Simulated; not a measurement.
# Cl2B2N2H10, a composed functional: a self-consistent calculation at fixed positions

Program: an electronic-structure code (development build), plane waves with its own PAW datasets. The cell is strained, with displaced atoms. It was generated, and needn't be a real material.

## Input

Lengths are in Å, energies in eV and positions fractional. Keys for the starting density, mixing and convergence are left out.

```yaml
crystal:
  lattice:
    - [3.378461, 2.980993, -0.011311]
    - [3.370919, -2.972458, -0.00314]
    - [0.017877, 0.011438, -8.36562]
  atoms:
    - { symbol: Cl, position: [0.668606, 0.327814, 0.152081] }
    - { symbol: Cl, position: [0.323846, 0.667715, 0.66347] }
    - { symbol: B, position: [0.861516, 0.153002, 0.972173] }
    - { symbol: B, position: [0.134193, 0.85134, 0.483438] }
    - { symbol: "N", position: [0.111512, 0.899013, 0.044829] }
    - { symbol: "N", position: [0.900473, 0.113975, 0.544683] }
    - { symbol: H, position: [0.965449, 0.316873, 0.922847] }
    - { symbol: H, position: [0.035478, 0.686641, 0.414562] }
    - { symbol: H, position: [0.69736, 0.005553, 0.899607] }
    - { symbol: H, position: [0.318309, 0.981083, 0.409344] }
    - { symbol: H, position: [0.219641, 0.787929, 0.95209] }
    - { symbol: H, position: [0.786356, 0.214615, 0.467442] }
    - { symbol: H, position: [0.997126, 0.737031, 0.127673] }
    - { symbol: H, position: [0.008789, 0.242738, 0.629518] }
    - { symbol: H, position: [0.252664, 0.973043, 0.123164] }
    - { symbol: H, position: [0.732449, 0.021467, 0.609517] }
kpoints:
  mp_grid: { grid: [4, 4, 2], shift: [0.0, 0.5, 0.0] }
magnetization:
  spin_polarized: false
scf:
  occupations: { method: fermi_dirac }
  lower_state_search: "off"
hamiltonian:
  pseudopotentials: { kind: paw }
  xc: { exchange: r2scan, correlation: pbe }
basis:
  ecutwfc: 500
```

## Result

- Free energy: -3417.2127 eV per cell, -213.5758 eV per atom (its zero depends on the PAW datasets)
- Energy extrapolated to zero smearing: -3417.2127 eV per cell
- Valence electrons: 40
- k-points at the start of the run: 16
- Spin: not polarised

Electrons near each atom are the smooth valence density's integral over a sphere (radii in Å: Cl 1.28, B 1.15, N 1.02, H 0.66). The spheres may overlap, only waves up to 11 Å⁻¹ are summed, and the values aren't ionic charges.

| Atom | Electrons |
|---|---|
| Cl 1 | 6.37 |
| Cl 2 | 6.36 |
| B 3 | 3.81 |
| B 4 | 3.80 |
| N 5 | 5.51 |
| N 6 | 5.67 |
| H 7 | 0.99 |
| H 8 | 0.92 |
| H 9 | 0.80 |
| H 10 | 0.79 |
| H 11 | 0.96 |
| H 12 | 1.18 |
| H 13 | 0.72 |
| H 14 | 0.85 |
| H 15 | 0.99 |
| H 16 | 0.89 |

Long-wave Fourier components of the smooth valence density, as its integral over the cell times exp(-iG·r), in electrons:

| h k l | d, Å | Re | Im |
|---|---|---|---|
| 0 0 1 | 8.366 | 0.31 | 0.45 |
| 1 0 0 | 4.470 | 7.19 | -0.32 |
| 0 1 0 | 4.459 | 6.75 | -0.27 |
| 0 0 2 | 4.183 | 9.58 | -11.3 |
| 1 0 1 | 3.951 | 3.20 | 2.22 |
| 0 1 1 | 3.936 | -3.52 | -1.98 |
| 1 0 -1 | 3.935 | -3.87 | 1.83 |
| 0 1 -1 | 3.934 | 3.37 | -1.79 |
| 1 1 0 | 3.375 | 19.2 | -0.31 |
| 1 1 1 | 3.134 | 0.11 | -0.16 |
| 1 1 -1 | 3.125 | 0.28 | -0.68 |
| 1 0 2 | 3.062 | 8.31 | 0.97 |
| 0 1 2 | 3.052 | 7.71 | 0.14 |
| 0 1 -2 | 3.050 | 8.40 | -1.41 |

This state isn't known to be the ground state.
